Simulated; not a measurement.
# CaPt2, r2SCAN: a self-consistent calculation at fixed positions

Program: an electronic-structure code (development build), plane waves with its own PAW datasets. The system is an isolated atom, molecule or cluster in a periodic box.

## Input

Lengths are in Å, energies in eV and positions fractional. Keys for the starting density, mixing and convergence are left out.

```yaml
crystal:
  lattice:
    - [14.244515, 0.0, 0.0]
    - [0.0, 10.303476, 0.0]
    - [0.0, 0.0, 11.34245]
  atoms:
    - { symbol: Ca, position: [0.486903688, 0.447556836, 0.537030864] }
    - { symbol: Pt, position: [0.676269, 0.549512876, 0.593439584] }
    - { symbol: Pt, position: [0.323731, 0.552443164, 0.406560416] }
kpoints:
  mp_grid: { grid: [1, 1, 1], shift: [0.0, 0.0, 0.0] }
magnetization:
  spin_polarized: false
scf:
  occupations: { method: fermi_dirac }
  lower_state_search: "off"
hamiltonian:
  pseudopotentials: { kind: paw }
  xc: r2scan
basis:
  ecutwfc: 500
```

## Result

- Free energy: -26887.0086 eV per cell, -8962.3362 eV per atom (its zero depends on the PAW datasets)
- Energy extrapolated to zero smearing: -26886.7304 eV per cell
- Valence electrons: 46
- k-points at the start of the run: 1
- Spin: not polarised

Electrons near each atom are the smooth valence density's integral over a sphere (radii in Å: Ca 1.40, Pt 1.40). The spheres may overlap, only waves up to 11 Å⁻¹ are summed, and the values aren't ionic charges.

| Atom | Electrons |
|---|---|
| Ca 1 | 8.28 |
| Pt 2 | 16.64 |
| Pt 3 | 16.64 |

Long-wave Fourier components of the smooth valence density, as its integral over the cell times exp(-iG·r), in electrons:

| h k l | d, Å | Re | Im |
|---|---|---|---|
| 1 0 0 | 14.245 | -25.0 | -0.72 |
| 0 0 1 | 11.342 | -38.0 | 2.01 |
| 0 1 0 | 10.303 | -41.6 | 8.20 |
| 1 0 1 | 8.873 | 4.40 | -1.22 |
| 1 0 -1 | 8.873 | 38.0 | 2.66 |
| 1 1 0 | 8.348 | 22.7 | -1.62 |
| 1 -1 0 | 8.348 | 22.6 | 2.76 |
| 0 1 1 | 7.627 | 35.1 | -8.07 |
| 0 1 -1 | 7.627 | 33.7 | -4.30 |
| 2 0 0 | 7.122 | -11.6 | 1.28 |
| 1 1 1 | 6.723 | -4.67 | -2.44 |
| 1 1 -1 | 6.723 | -33.8 | 4.06 |
| 1 -1 1 | 6.723 | -3.36 | 4.86 |
| 1 -1 -1 | 6.723 | -35.0 | -8.79 |

This state isn't known to be the ground state.
